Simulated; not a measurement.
# In2ZnSrTe3, r2SCAN: a self-consistent calculation at fixed positions

Program: an electronic-structure code (development build), plane waves with its own PAW datasets. The cell is a crystal's, with a point defect. It was generated, and needn't be a real material.

## Input

Lengths are in Å, energies in eV and positions fractional. Keys for the starting density, mixing and convergence are left out.

```yaml
crystal:
  lattice:
    - [-0.09572, 6.316827, -0.169235]
    - [5.974889, -0.09572, -0.093487]
    - [3.033041, 3.279733, -6.380208]
  atoms:
    - { symbol: In, position: [0.480262, 0.475512, 0.016099] }
    - { symbol: In, position: [0.752783, 0.242702, 0.504748] }
    - { symbol: Zn, position: [0.003896, 0.988334, 0.000912] }
    - { symbol: Sr, position: [0.358086, 0.351908, 0.763499] }
    - { symbol: Te, position: [0.613912, 0.136759, 0.232942] }
    - { symbol: Te, position: [0.878155, 0.857821, 0.746296] }
    - { symbol: Te, position: [0.126451, 0.619763, 0.237237] }
kpoints:
  mp_grid: { grid: [3, 4, 3], shift: [0.0, 0.5, 0.5] }
magnetization:
  spin_polarized: false
scf:
  occupations: { method: fermi_dirac, width: 0.0301 }
  lower_state_search: "off"
hamiltonian:
  pseudopotentials: { kind: paw }
  xc: r2scan
basis:
  ecutwfc: 500
```

## Result

- Free energy: -39086.9357 eV per cell, -5583.8480 eV per atom (its zero depends on the PAW datasets)
- Energy extrapolated to zero smearing: -39086.9314 eV per cell
- Valence electrons: 96
- k-points at the start of the run: 18
- Spin: not polarised

Electrons near each atom are the smooth valence density's integral over a sphere (radii in Å: In 1.40, Zn 1.40, Sr 1.40, Te 1.40). The spheres may overlap, only waves up to 11 Å⁻¹ are summed, and the values aren't ionic charges.

| Atom | Electrons |
|---|---|
| In 1 | 11.85 |
| In 2 | 11.72 |
| Zn 3 | 11.27 |
| Sr 4 | 8.24 |
| Te 5 | 14.22 |
| Te 6 | 14.18 |
| Te 7 | 14.30 |

Long-wave Fourier components of the smooth valence density, as its integral over the cell times exp(-iG·r), in electrons:

| h k l | d, Å | Re | Im |
|---|---|---|---|
| 0 0 1 | 6.240 | 13.8 | -6.71 |
| 1 0 1 | 5.757 | -6.06 | -6.31 |
| 1 0 0 | 5.510 | 4.28 | 11.9 |
| 0 1 1 | 5.454 | -6.18 | 14.7 |
| 0 1 0 | 5.320 | 3.39 | -8.10 |
| 1 -1 0 | 4.408 | 4.14 | -3.92 |
| 1 1 1 | 4.268 | 15.2 | 2.24 |
| 1 -1 1 | 3.625 | 25.5 | 35.4 |
| 1 1 2 | 3.625 | 32.9 | -36.8 |
| 1 -1 -1 | 3.576 | 24.1 | -38.0 |
| 1 0 2 | 3.563 | -1.14 | 5.93 |
| 0 1 2 | 3.465 | -1.73 | -11.9 |
| 1 1 0 | 3.428 | 23.2 | 39.5 |
| 1 0 -1 | 3.389 | 4.15 | -15.5 |

This state isn't known to be the ground state.
